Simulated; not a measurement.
# Mn2Rb2S2O2, PBE +U: a self-consistent calculation at fixed positions

Program: an electronic-structure code (development build), plane waves with its own PAW datasets. The cell is a known structure type with other elements put in, at an estimated volume. It was generated, and needn't be a real material.

## Input

Lengths are in Å, energies in eV and positions fractional. Keys for the starting density, mixing and convergence are left out.

```yaml
crystal:
  lattice:
    - [2.06063608, 3.5691253, 0.0]
    - [-2.06063608, 3.5691253, 0.0]
    - [0.0, 0.0, 12.46630184]
  atoms:
    - { symbol: Mn, position: [0.0, 0.0, 0.44016], spin: 4.5 }
    - { symbol: Mn, position: [0.0, 0.0, 0.94016], spin: 4.5 }
    - { symbol: Rb, position: [0.33333, 0.33334, 0.70707], spin: 0.0 }
    - { symbol: Rb, position: [0.66667, 0.66666, 0.20707], spin: 0.0 }
    - { symbol: S, position: [0.66667, 0.66666, 0.52821], spin: 0.0 }
    - { symbol: S, position: [0.33333, 0.33334, 0.02821], spin: 0.0 }
    - { symbol: O, position: [0.0, 0.0, 0.2756], spin: 0.0 }
    - { symbol: O, position: [0.0, 0.0, 0.7756], spin: 0.0 }
kpoints:
  mp_grid: { grid: [5, 5, 2], shift: [0.0, 0.0, 0.0] }
magnetization:
  spin_polarized: true
scf:
  occupations: { method: fermi_dirac, width: 0.0251 }
hamiltonian:
  pseudopotentials: { kind: paw }
  xc: pbe
  hubbard:
    projectors: all-electron-ortho-atomic
    sites:
      - { species: Mn, l: d, u_eff: 1.43 }
      - { species: O, l: p, u_eff: 0.0 }
    v: [{ species: [Mn, O], l: [d, p], v: 1.17, r_cut: 2.462 }]
basis:
  ecutwfc: 420
```

## Result

- Free energy: -17271.4373 eV per cell, -2158.9297 eV per atom (its zero depends on the PAW datasets)
- Energy extrapolated to zero smearing: -17271.4271 eV per cell
- Valence electrons: 72
- k-points at the start of the run: 10
- Spin: collinear
- Total spin moment of the cell: about 8.0 μB

Electrons near each atom are the smooth valence density's integral over a sphere (radii in Å: Mn 1.40, Rb 1.40, S 1.32, O 0.95). The spheres may overlap, only waves up to 11 Å⁻¹ are summed, and the values aren't ionic charges. The spin moments are the program's own, from other spheres that don't overlap.

| Atom | Electrons | Spin moment, μB |
|---|---|---|
| Mn 1 | 13.88 | 3.65 |
| Mn 2 | 13.88 | 3.65 |
| Rb 3 | 7.56 | -0.02 |
| Rb 4 | 7.56 | -0.02 |
| S 5 | 5.22 | -0.15 |
| S 6 | 5.22 | -0.15 |
| O 7 | 5.49 | -0.19 |
| O 8 | 5.49 | -0.19 |

Long-wave Fourier components of the smooth valence density, as its integral over the cell times exp(-iG·r), in electrons:

| h k l | d, Å | Re | Im |
|---|---|---|---|
| 0 0 2 | 6.233 | 5.56 | 10.9 |
| 0 1 0 | 3.569 | 23.9 | 0.00 |
| 1 0 0 | 3.569 | 23.9 | 0.00 |
| 1 1 0 | 3.569 | 23.9 | 0.00 |
| 0 1 1 | 3.431 | 7.24 | -3.29 |
| 0 1 -1 | 3.431 | -7.24 | -3.29 |
| 1 0 1 | 3.431 | 7.24 | -3.29 |
| 1 0 -1 | 3.431 | -7.24 | -3.29 |
| 1 1 1 | 3.431 | -7.24 | 3.29 |
| 1 1 -1 | 3.431 | 7.24 | 3.29 |
| 0 0 4 | 3.117 | 17.2 | 19.5 |
| 0 1 2 | 3.097 | 7.69 | 20.4 |
| 0 1 -2 | 3.097 | 7.69 | -20.4 |
| 1 0 2 | 3.097 | 7.69 | 20.4 |

This state isn't known to be the ground state.
